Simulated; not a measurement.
# TaNi4, LDA with spin-orbit coupling: a self-consistent calculation at fixed positions

Program: an electronic-structure code (development build), plane waves with its own PAW datasets. The cell is a known structure type with other elements put in, at an estimated volume. It was generated, and needn't be a real material.

## Input

Lengths are in Å, energies in eV and positions fractional. Keys for the starting density, mixing and convergence are left out.

```yaml
crystal:
  lattice:
    - [0.0, 0.0, 3.61607]
    - [2.901784, -2.901784, 1.808035]
    - [2.901784, 2.901784, -1.808035]
  atoms:
    - { symbol: Ta, position: [0.0, 0.0, 0.0] }
    - { symbol: Ni, position: [0.4, 0.8, 0.6] }
    - { symbol: Ni, position: [0.2, 0.4, 0.8] }
    - { symbol: Ni, position: [0.6, 0.2, 0.4] }
    - { symbol: Ni, position: [0.8, 0.6, 0.2] }
kpoints:
  mp_grid: { grid: [6, 5, 5], shift: [0.5, 0.5, 0.5] }
magnetization:
  noncollinear: true
  spin_orbit: true
scf:
  occupations: { method: fermi_dirac }
hamiltonian:
  pseudopotentials: { kind: paw_fr }
  xc: lda
basis:
  ecutwfc: 420
```

## Result

- Free energy: -32800.3057 eV per cell, -6560.0611 eV per atom (its zero depends on the PAW datasets)
- Energy extrapolated to zero smearing: -32800.2139 eV per cell
- Valence electrons: 85
- k-points at the start of the run: 75
- Spin: spinor wavefunctions, with every site's spin moment under 0.01 μB

Electrons near each atom are the smooth valence density's integral over a sphere (radii in Å: Ta 1.40, Ni 1.38). The spheres may overlap, only waves up to 11 Å⁻¹ are summed, and the values aren't ionic charges.

| Atom | Electrons |
|---|---|
| Ta 1 | 11.51 |
| Ni 2 | 18.00 |
| Ni 3 | 18.00 |
| Ni 4 | 18.00 |
| Ni 5 | 18.00 |

Long-wave Fourier components of the smooth valence density, as its integral over the cell times exp(-iG·r), in electrons:

| h k l | d, Å | Re | Im |
|---|---|---|---|
| 0 0 1 | 4.104 | -6.55 | 0.00 |
| 0 1 0 | 4.104 | -6.55 | 0.00 |
| 1 0 0 | 3.069 | -7.07 | 0.00 |
| 1 0 -1 | 3.069 | -7.07 | 0.00 |
| 1 1 0 | 3.069 | -7.07 | 0.00 |
| 1 1 -1 | 3.069 | -7.07 | 0.00 |
| 0 1 1 | 2.902 | -7.17 | 0.00 |
| 0 1 -1 | 2.902 | -7.17 | 0.00 |
| 1 0 1 | 2.108 | 47.3 | 0.00 |
| 1 0 -2 | 2.108 | -7.08 | 0.00 |
| 1 1 1 | 2.108 | -7.08 | 0.00 |
| 1 1 -2 | 2.108 | 47.3 | 0.00 |
| 1 2 0 | 2.108 | 47.3 | 0.00 |
| 1 2 -1 | 2.108 | -7.08 | 0.00 |

This state isn't known to be the ground state.
